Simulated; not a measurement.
# GdSe, PBE0: a self-consistent calculation at fixed positions

Program: an electronic-structure code (development build), plane waves with its own PAW datasets. The cell is a known structure type with other elements put in, at an estimated volume. It was generated, and needn't be a real material.

## Input

Lengths are in Å, energies in eV and positions fractional. Keys for the starting density, mixing and convergence are left out.

```yaml
crystal:
  lattice:
    - [0.0, 3.065633, 3.065633]
    - [3.065633, 0.0, 3.065633]
    - [3.065633, 3.065633, 0.0]
  atoms:
    - { symbol: Gd, position: [0.5, 0.5, 0.5] }
    - { symbol: Se, position: [0.0, 0.0, 0.0] }
kpoints:
  mp_grid: { grid: [3, 3, 3], shift: [0, 0, 0] }
magnetization:
  spin_polarized: false
scf:
  occupations: { method: fermi_dirac, width: 0.0507 }
hamiltonian:
  pseudopotentials: { kind: paw }
  xc: pbe0
basis:
  ecutwfc: 420
```

## Result

The hybrid ran on the mesh above. Its free energy and density were then corrected to a 5×5×5 mesh, by adding the change that a PBE run showed between the two meshes.

- Free energy: -14798.8051 eV per cell, -7399.4025 eV per atom (its zero depends on the PAW datasets)
- Valence electrons: 34
- Spin: not polarised

Electrons near each atom are the smooth valence density's integral over a sphere (radii in Å: Gd 1.40, Se 1.40). The spheres may overlap, only waves up to 11 Å⁻¹ are summed, and the values aren't ionic charges.

| Atom | Electrons |
|---|---|
| Gd 1 | 15.84 |
| Se 2 | 15.15 |

Long-wave Fourier components of the smooth valence density, as its integral over the cell times exp(-iG·r), in electrons:

| h k l | d, Å | Re | Im |
|---|---|---|---|
| 0 0 1 | 3.540 | 0.05 | 0.00 |
| 0 1 0 | 3.540 | 0.04 | 0.00 |
| 1 0 0 | 3.540 | 0.04 | 0.00 |
| 1 1 1 | 3.540 | 0.04 | 0.00 |
| 0 1 1 | 3.066 | 22.0 | 0.00 |
| 1 0 1 | 3.066 | 22.0 | 0.00 |
| 1 1 0 | 3.066 | 22.0 | 0.00 |
| 0 1 -1 | 2.168 | 16.0 | 0.00 |
| 1 0 -1 | 2.168 | 16.0 | 0.00 |
| 1 1 2 | 2.168 | 16.0 | 0.00 |
| 1 2 1 | 2.168 | 16.0 | 0.00 |
| 1 -1 0 | 2.168 | 16.0 | 0.00 |
| 2 1 1 | 2.168 | 16.0 | 0.00 |
| 0 1 2 | 1.849 | 1.09 | 0.00 |

A later search on this cell and these settings reached a lower state, so the state above isn't the ground state.
